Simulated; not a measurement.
# NiP2, r2SCAN: a self-consistent calculation at fixed positions

Program: an electronic-structure code (development build), plane waves with its own PAW datasets. The cell is a known structure type with other elements put in, at an estimated volume. It was generated, and needn't be a real material.

## Input

Lengths are in Å, energies in eV and positions fractional. Keys for the starting density, mixing and convergence are left out.

```yaml
crystal:
  lattice:
    - [3.18362576, 0.0, 0.0]
    - [-1.59181238, 2.75710244, 0.0]
    - [0.0, -1.83806528, 5.19222147]
  atoms:
    - { symbol: Ni, position: [0.0, 0.0, 0.0] }
    - { symbol: P, position: [0.25, 0.5, 0.75] }
    - { symbol: P, position: [0.75, 0.5, 0.25] }
kpoints:
  mp_grid: { grid: [7, 7, 4], shift: [0.0, 0.5, 0.0] }
magnetization:
  spin_polarized: false
scf:
  occupations: { method: fermi_dirac, width: 0.1072 }
  lower_state_search: "off"
hamiltonian:
  pseudopotentials: { kind: paw }
  xc: r2scan
basis:
  ecutwfc: 500
```

## Result

- Free energy: -7363.0294 eV per cell, -2454.3431 eV per atom (its zero depends on the PAW datasets)
- Energy extrapolated to zero smearing: -7362.9983 eV per cell
- Valence electrons: 28
- k-points at the start of the run: 60
- Spin: not polarised

Electrons near each atom are the smooth valence density's integral over a sphere (radii in Å: Ni 1.38, P 1.39). The spheres may overlap, only waves up to 11 Å⁻¹ are summed, and the values aren't ionic charges.

| Atom | Electrons |
|---|---|
| Ni 1 | 18.50 |
| P 2 | 4.47 |
| P 3 | 4.47 |

Long-wave Fourier components of the smooth valence density, as the integral over the cell of the density times exp(-iG·r), in electrons:

| h k l | d, Å | Re | Im |
|---|---|---|---|
| 0 0 1 | 5.192 | 16.2 | 0.00 |
| 0 1 -1 | 2.715 | 13.0 | 0.00 |
| 1 0 0 | 2.715 | 13.0 | 0.00 |
| 1 -1 0 | 2.715 | 13.0 | 0.00 |
| 1 0 -1 | 2.599 | 10.2 | 0.00 |
| 0 1 0 | 2.599 | 10.2 | 0.00 |
| 1 -1 1 | 2.599 | 10.2 | 0.00 |
| 0 0 2 | 2.596 | 10.3 | 0.00 |
| 0 1 -2 | 2.250 | 12.7 | 0.00 |
| 1 0 1 | 2.250 | 12.7 | 0.00 |
| 1 -1 -1 | 2.250 | 12.7 | 0.00 |
| 1 0 -2 | 2.065 | 10.7 | 0.00 |
| 1 -1 2 | 2.065 | 10.7 | 0.00 |
| 0 1 1 | 2.065 | 10.7 | 0.00 |

This state isn't known to be the ground state. Spin polarisation was switched off, and a magnetic state may lie much lower.
